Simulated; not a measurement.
# NdAs, PBE: a self-consistent calculation at fixed positions

Program: an electronic-structure code (development build), plane waves with its own PAW datasets. The cell is a known structure type with other elements put in, at an estimated volume. It was generated, and needn't be a real material.

## Input

Lengths are in Å, energies in eV and positions fractional. Keys for the starting density, mixing and convergence are left out.

```yaml
crystal:
  lattice:
    - [0.0, 3.016704, 3.016704]
    - [3.016704, 0.0, 3.016704]
    - [3.016704, 3.016704, 0.0]
  atoms:
    - { symbol: Nd, position: [0.0, 0.0, 0.0] }
    - { symbol: As, position: [0.5, 0.5, 0.5] }
kpoints:
  mp_grid: { grid: [5, 5, 5], shift: [0.0, 0.0, 0.0] }
magnetization:
  spin_polarized: false
scf:
  occupations: { method: fermi_dirac }
  lower_state_search: "off"
hamiltonian:
  pseudopotentials: { kind: paw }
  xc: pbe
basis:
  ecutwfc: 420
```

## Result

- Free energy: -12188.4291 eV per cell, -6094.2145 eV per atom (its zero depends on the PAW datasets)
- Energy extrapolated to zero smearing: -12188.1120 eV per cell
- Valence electrons: 29
- k-points at the start of the run: 10
- Spin: not polarised

Electrons near each atom are the smooth valence density's integral over a sphere (radii in Å: Nd 1.40, As 1.40). The spheres may overlap, only waves up to 11 Å⁻¹ are summed, and the values aren't ionic charges.

| Atom | Electrons |
|---|---|
| Nd 1 | 11.47 |
| As 2 | 14.15 |

Long-wave Fourier components of the smooth valence density, as its integral over the cell times exp(-iG·r), in electrons:

| h k l | d, Å | Re | Im |
|---|---|---|---|
| 0 0 1 | 3.483 | -3.37 | 0.00 |
| 0 1 0 | 3.483 | -3.37 | 0.00 |
| 1 0 0 | 3.483 | -3.37 | 0.00 |
| 1 1 1 | 3.483 | -3.37 | 0.00 |
| 0 1 1 | 3.017 | 16.7 | 0.00 |
| 1 0 1 | 3.017 | 16.7 | 0.00 |
| 1 1 0 | 3.017 | 16.7 | 0.00 |
| 0 1 -1 | 2.133 | 11.3 | 0.00 |
| 1 0 -1 | 2.133 | 11.3 | 0.00 |
| 1 1 2 | 2.133 | 11.3 | 0.00 |
| 1 2 1 | 2.133 | 11.3 | 0.00 |
| 1 -1 0 | 2.133 | 11.3 | 0.00 |
| 2 1 1 | 2.133 | 11.3 | 0.00 |
| 0 1 2 | 1.819 | -3.96 | 0.00 |

This state isn't known to be the ground state.
